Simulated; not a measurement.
# K2PdCl4, r2SCAN: a self-consistent calculation at fixed positions

Program: an electronic-structure code (development build), plane waves with its own PAW datasets. The cell is strained, with displaced atoms. It was generated, and needn't be a real material.

## Input

Lengths are in Å, energies in eV and positions fractional. Keys for the starting density, mixing and convergence are left out.

```yaml
crystal:
  lattice:
    - [7.037724, -0.073992, -0.101976]
    - [-0.073992, 7.026906, 0.104373]
    - [-0.059389, 0.060785, 4.040163]
  atoms:
    - { symbol: K, position: [0.016202, 0.51701, 0.445591] }
    - { symbol: K, position: [0.475028, 0.015252, 0.467876] }
    - { symbol: Pd, position: [0.024936, 0.016677, 0.02917] }
    - { symbol: Cl, position: [0.249574, 0.205549, 0.996096] }
    - { symbol: Cl, position: [0.791363, 0.219395, 0.960605] }
    - { symbol: Cl, position: [0.726429, 0.766919, 0.979124] }
    - { symbol: Cl, position: [0.236932, 0.772199, 0.946949] }
kpoints:
  mp_grid: { grid: [3, 3, 5], shift: [0.0, 0.5, 0.0] }
magnetization:
  spin_polarized: false
scf:
  occupations: { method: fermi_dirac }
  lower_state_search: "off"
hamiltonian:
  pseudopotentials: { kind: paw }
  xc: r2scan
basis:
  ecutwfc: 500
```

## Result

- Free energy: -14414.7423 eV per cell, -2059.2489 eV per atom (its zero depends on the PAW datasets)
- Energy extrapolated to zero smearing: -14414.7422 eV per cell
- Valence electrons: 64
- k-points at the start of the run: 23
- Spin: not polarised

Electrons near each atom are the smooth valence density's integral over a sphere (radii in Å: K 1.40, Pd 1.40, Cl 1.28). The spheres may overlap, only waves up to 11 Å⁻¹ are summed, and the values aren't ionic charges.

| Atom | Electrons |
|---|---|
| K 1 | 7.81 |
| K 2 | 7.87 |
| Pd 3 | 17.61 |
| Cl 4 | 6.50 |
| Cl 5 | 6.32 |
| Cl 6 | 6.18 |
| Cl 7 | 6.27 |

Long-wave Fourier components of the smooth valence density, as the integral over the cell of the density times exp(-iG·r), in electrons:

| h k l | d, Å | Re | Im |
|---|---|---|---|
| 1 0 0 | 7.034 | 17.4 | -4.71 |
| 0 1 0 | 7.023 | 20.8 | -1.26 |
| 1 -1 0 | 5.022 | 1.70 | -1.45 |
| 1 1 0 | 4.920 | 0.98 | -5.39 |
| 0 0 1 | 4.038 | 20.5 | -2.38 |
| 1 0 -1 | 3.546 | 14.3 | 2.12 |
| 0 1 1 | 3.546 | 14.4 | -2.35 |
| 2 0 0 | 3.517 | 6.97 | -3.27 |
| 0 2 0 | 3.512 | 7.95 | -6.83 |
| 1 0 1 | 3.459 | 12.5 | -3.36 |
| 0 1 -1 | 3.457 | 16.0 | -0.23 |
| 1 -1 -1 | 3.212 | 23.1 | 2.33 |
| 2 -1 0 | 3.171 | 5.26 | 0.71 |
| 1 -2 0 | 3.168 | 12.0 | -0.39 |

This state isn't known to be the ground state.
